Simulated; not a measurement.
# La4Au4Sn4, PBEsol: a self-consistent calculation at fixed positions

Program: an electronic-structure code (development build), plane waves with its own PAW datasets. The cell is a known structure type with other elements put in, then strained and with its atoms displaced. It was generated, and needn't be a real material.

## Input

Lengths are in Å, energies in eV and positions fractional. Keys for the starting density, mixing and convergence are left out.

```yaml
crystal:
  lattice:
    - [7.533111, -0.074237, -0.036753]
    - [-0.046479, 4.799673, 0.00525]
    - [-0.039231, 0.00895, 7.880709]
  atoms:
    - { symbol: La, position: [0.00642, 0.255546, 0.696291] }
    - { symbol: La, position: [0.49597, 0.759242, 0.18072] }
    - { symbol: La, position: [0.493076, 0.243075, 0.795652] }
    - { symbol: La, position: [0.994288, 0.751123, 0.3024] }
    - { symbol: Au, position: [0.223152, 0.226722, 0.082796] }
    - { symbol: Au, position: [0.320314, 0.750399, 0.582074] }
    - { symbol: Au, position: [0.676959, 0.227401, 0.421034] }
    - { symbol: Au, position: [0.799993, 0.77763, 0.923723] }
    - { symbol: Sn, position: [0.302745, 0.215029, 0.402215] }
    - { symbol: Sn, position: [0.206882, 0.781067, 0.921184] }
    - { symbol: Sn, position: [0.807179, 0.27671, 0.09002] }
    - { symbol: Sn, position: [0.686733, 0.749227, 0.598363] }
kpoints:
  mp_grid: { grid: [3, 4, 3], shift: [0.5, 0.5, 0.0] }
magnetization:
  spin_polarized: false
scf:
  occupations: { method: fermi_dirac }
  lower_state_search: "off"
hamiltonian:
  pseudopotentials: { kind: paw }
  xc: pbesol
basis:
  ecutwfc: 420
```

## Result

- Free energy: -100481.8319 eV per cell, -8373.4860 eV per atom (its zero depends on the PAW datasets)
- Energy extrapolated to zero smearing: -100481.7224 eV per cell
- Valence electrons: 176
- k-points at the start of the run: 18
- Spin: not polarised

Electrons near each atom are the smooth valence density's integral over a sphere (radii in Å: La 1.40, Au 1.40, Sn 1.40). The spheres may overlap, only waves up to 11 Å⁻¹ are summed, and the values aren't ionic charges.

| Atom | Electrons |
|---|---|
| La 1 | 8.21 |
| La 2 | 8.29 |
| La 3 | 8.29 |
| La 4 | 8.23 |
| Au 5 | 18.08 |
| Au 6 | 17.98 |
| Au 7 | 17.96 |
| Au 8 | 17.98 |
| Sn 9 | 12.53 |
| Sn 10 | 12.55 |
| Sn 11 | 12.44 |
| Sn 12 | 12.49 |

Long-wave Fourier components of the smooth valence density, as the integral over the cell of the density times exp(-iG·r), in electrons:

| h k l | d, Å | Re | Im |
|---|---|---|---|
| 0 0 1 | 7.880 | 1.75 | -0.61 |
| 1 0 0 | 7.532 | -8.10 | -2.04 |
| 1 0 -1 | 5.472 | 23.2 | -0.19 |
| 1 0 1 | 5.418 | 20.0 | -1.42 |
| 0 1 0 | 4.799 | 10.4 | 0.30 |
| 0 1 1 | 4.103 | -25.7 | 0.68 |
| 0 1 -1 | 4.095 | 27.8 | 1.91 |
| 1 -1 0 | 4.083 | 0.69 | -4.17 |
| 1 1 0 | 4.012 | -3.37 | -2.92 |
| 0 0 2 | 3.940 | 28.8 | -3.04 |
| 2 0 0 | 3.766 | -49.4 | 4.43 |
| 1 -1 -1 | 3.636 | 22.2 | -4.32 |
| 1 -1 1 | 3.615 | 10.4 | -2.00 |
| 1 1 -1 | 3.580 | -13.6 | -3.16 |

This state isn't known to be the ground state.
